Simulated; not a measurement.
# Li2Mn4O8, a composed functional: a self-consistent calculation at fixed positions

Program: an electronic-structure code (development build), plane waves with its own PAW datasets. The cell is strained, with displaced atoms. It was generated, and needn't be a real material.

## Input

Lengths are in Å, energies in eV and positions fractional. Keys for the starting density, mixing and convergence are left out.

```yaml
crystal:
  lattice:
    - [0.05062, 4.130716, 4.370781]
    - [4.339241, -0.023632, 4.445032]
    - [4.206159, 4.071885, 0.10945]
  atoms:
    - { symbol: Li, position: [0.119164, 0.119189, 0.114704] }
    - { symbol: Li, position: [0.866554, 0.890389, 0.85766] }
    - { symbol: Mn, position: [0.475211, 0.530548, 0.492332] }
    - { symbol: Mn, position: [0.001013, 0.493498, 0.504366] }
    - { symbol: Mn, position: [0.49755, 0.497639, 0.004371] }
    - { symbol: Mn, position: [0.511795, 0.002368, 0.507382] }
    - { symbol: O, position: [0.260229, 0.272241, 0.249771] }
    - { symbol: O, position: [0.291501, 0.74928, 0.725152] }
    - { symbol: O, position: [0.278157, 0.261123, 0.694771] }
    - { symbol: O, position: [0.740307, 0.295979, 0.729816] }
    - { symbol: O, position: [0.72072, 0.275251, 0.247979] }
    - { symbol: O, position: [0.752418, 0.718315, 0.755472] }
    - { symbol: O, position: [0.242842, 0.725507, 0.271015] }
    - { symbol: O, position: [0.74961, 0.726664, 0.291042] }
kpoints:
  mp_grid: { grid: [4, 4, 4], shift: [0.0, 0.0, 0.0] }
magnetization:
  spin_polarized: false
scf:
  occupations: { method: methfessel_paxton, width: 0.0131 }
  lower_state_search: "off"
hamiltonian:
  pseudopotentials: { kind: paw }
  xc: { exchange: r2scan, correlation: pbesol }
basis:
  ecutwfc: 500
```

## Result

- Free energy: -20601.3112 eV per cell, -1471.5222 eV per atom (its zero depends on the PAW datasets)
- Energy extrapolated to zero smearing: -20601.3112 eV per cell
- Valence electrons: 114
- k-points at the start of the run: 36
- Spin: not polarised

Electrons near each atom are the smooth valence density's integral over a sphere (radii in Å: Li 1.40, Mn 1.40, O 0.95). The spheres may overlap, only waves up to 11 Å⁻¹ are summed, and the values aren't ionic charges.

| Atom | Electrons |
|---|---|
| Li 1 | 3.31 |
| Li 2 | 3.21 |
| Mn 3 | 15.00 |
| Mn 4 | 15.12 |
| Mn 5 | 14.97 |
| Mn 6 | 14.77 |
| O 7 | 5.64 |
| O 8 | 5.68 |
| O 9 | 5.71 |
| O 10 | 5.66 |
| O 11 | 5.66 |
| O 12 | 5.66 |
| O 13 | 5.69 |
| O 14 | 5.66 |

Long-wave Fourier components of the smooth valence density, as the integral over the cell of the density times exp(-iG·r), in electrons:

| h k l | d, Å | Re | Im |
|---|---|---|---|
| 0 1 0 | 4.976 | -27.9 | 1.53 |
| 1 1 1 | 4.936 | 26.7 | -2.12 |
| 1 0 0 | 4.867 | -25.4 | -0.91 |
| 0 0 1 | 4.775 | -27.0 | 0.03 |
| 1 1 0 | 4.350 | 0.29 | -0.17 |
| 0 1 1 | 4.244 | -0.01 | -0.75 |
| 1 0 1 | 4.112 | -0.69 | 1.61 |
| 1 2 1 | 3.105 | -4.95 | -4.43 |
| 2 1 1 | 3.002 | -4.17 | 2.44 |
| 1 -1 0 | 2.983 | 3.65 | 1.71 |
| 0 1 -1 | 2.975 | 4.37 | -3.35 |
| 1 0 -1 | 2.975 | 4.85 | 2.46 |
| 1 1 2 | 2.924 | -4.36 | 1.36 |
| 2 2 1 | 2.636 | -19.3 | 1.70 |

This state isn't known to be the ground state. Spin polarisation was switched off, and a magnetic state may lie much lower.
